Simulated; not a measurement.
# Co4As8, BLYP with spin-orbit coupling: a self-consistent calculation at fixed positions

Program: an electronic-structure code (development build), plane waves with its own PAW datasets. The cell is strained, with displaced atoms. It was generated, and needn't be a real material.

## Input

Lengths are in Å, energies in eV and positions fractional. Keys for the starting density, mixing and convergence are left out.

```yaml
crystal:
  lattice:
    - [5.889417, -0.064791, -0.027685]
    - [-0.064324, 5.842555, -0.026362]
    - [-2.667916, 0.005105, 5.266908]
  atoms:
    - { symbol: Co, position: [0.258158, 0.024664, 0.290838] }
    - { symbol: Co, position: [0.743284, 0.477473, 0.204263] }
    - { symbol: Co, position: [0.729098, 0.959945, 0.741566] }
    - { symbol: Co, position: [0.242405, 0.470851, 0.770172] }
    - { symbol: As, position: [0.324007, 0.370741, 0.13877] }
    - { symbol: As, position: [0.564933, 0.869261, 0.260302] }
    - { symbol: As, position: [0.673569, 0.637576, 0.752563] }
    - { symbol: As, position: [0.357576, 0.1367, 0.712084] }
    - { symbol: As, position: [0.157942, 0.662501, 0.383503] }
    - { symbol: As, position: [0.857124, 0.136467, 0.147561] }
    - { symbol: As, position: [0.844096, 0.390773, 0.629334] }
    - { symbol: As, position: [0.137608, 0.842329, 0.860325] }
kpoints:
  mp_grid: { grid: [4, 3, 4], shift: [0.5, 0.0, 0.0] }
magnetization:
  noncollinear: true
  spin_orbit: true
scf:
  occupations: { method: fermi_dirac }
hamiltonian:
  pseudopotentials: { kind: paw_fr }
  xc: blyp
basis:
  ecutwfc: 420
```

## Result

- Free energy: -59469.1685 eV per cell, -4955.7640 eV per atom (its zero depends on the PAW datasets)
- Energy extrapolated to zero smearing: -59469.1031 eV per cell
- Valence electrons: 188
- k-points at the start of the run: 24
- Spin: spinor wavefunctions, with every site's spin moment under 0.01 μB

Electrons near each atom are the smooth valence density's integral over a sphere (radii in Å: Co 1.39, As 1.40). The spheres may overlap, only waves up to 11 Å⁻¹ are summed, and the values aren't ionic charges.

| Atom | Electrons |
|---|---|
| Co 1 | 17.55 |
| Co 2 | 17.09 |
| Co 3 | 17.65 |
| Co 4 | 17.73 |
| As 5 | 14.46 |
| As 6 | 14.37 |
| As 7 | 15.08 |
| As 8 | 14.39 |
| As 9 | 14.21 |
| As 10 | 14.42 |
| As 11 | 14.72 |
| As 12 | 14.36 |

Long-wave Fourier components of the smooth valence density, as its integral over the cell times exp(-iG·r), in electrons:

| h k l | d, Å | Re | Im |
|---|---|---|---|
| 0 1 0 | 5.841 | -1.54 | 0.48 |
| 0 0 1 | 5.254 | 3.70 | 3.97 |
| 1 0 0 | 5.240 | -3.66 | -4.91 |
| 1 0 -1 | 5.031 | 3.86 | -2.24 |
| 1 -1 0 | 3.948 | -3.79 | -3.16 |
| 0 1 -1 | 3.924 | 7.56 | 0.17 |
| 0 1 1 | 3.889 | -4.07 | -11.3 |
| 1 1 0 | 3.855 | -10.2 | -4.90 |
| 1 -1 -1 | 3.839 | 27.3 | -4.10 |
| 1 1 -1 | 3.786 | 35.6 | 22.1 |
| 1 0 1 | 3.075 | -4.62 | 3.32 |
| 1 0 -2 | 2.948 | -16.5 | -12.7 |
| 2 0 -1 | 2.941 | -6.77 | 12.5 |
| 0 2 0 | 2.921 | 34.3 | 10.7 |

This state isn't known to be the ground state.
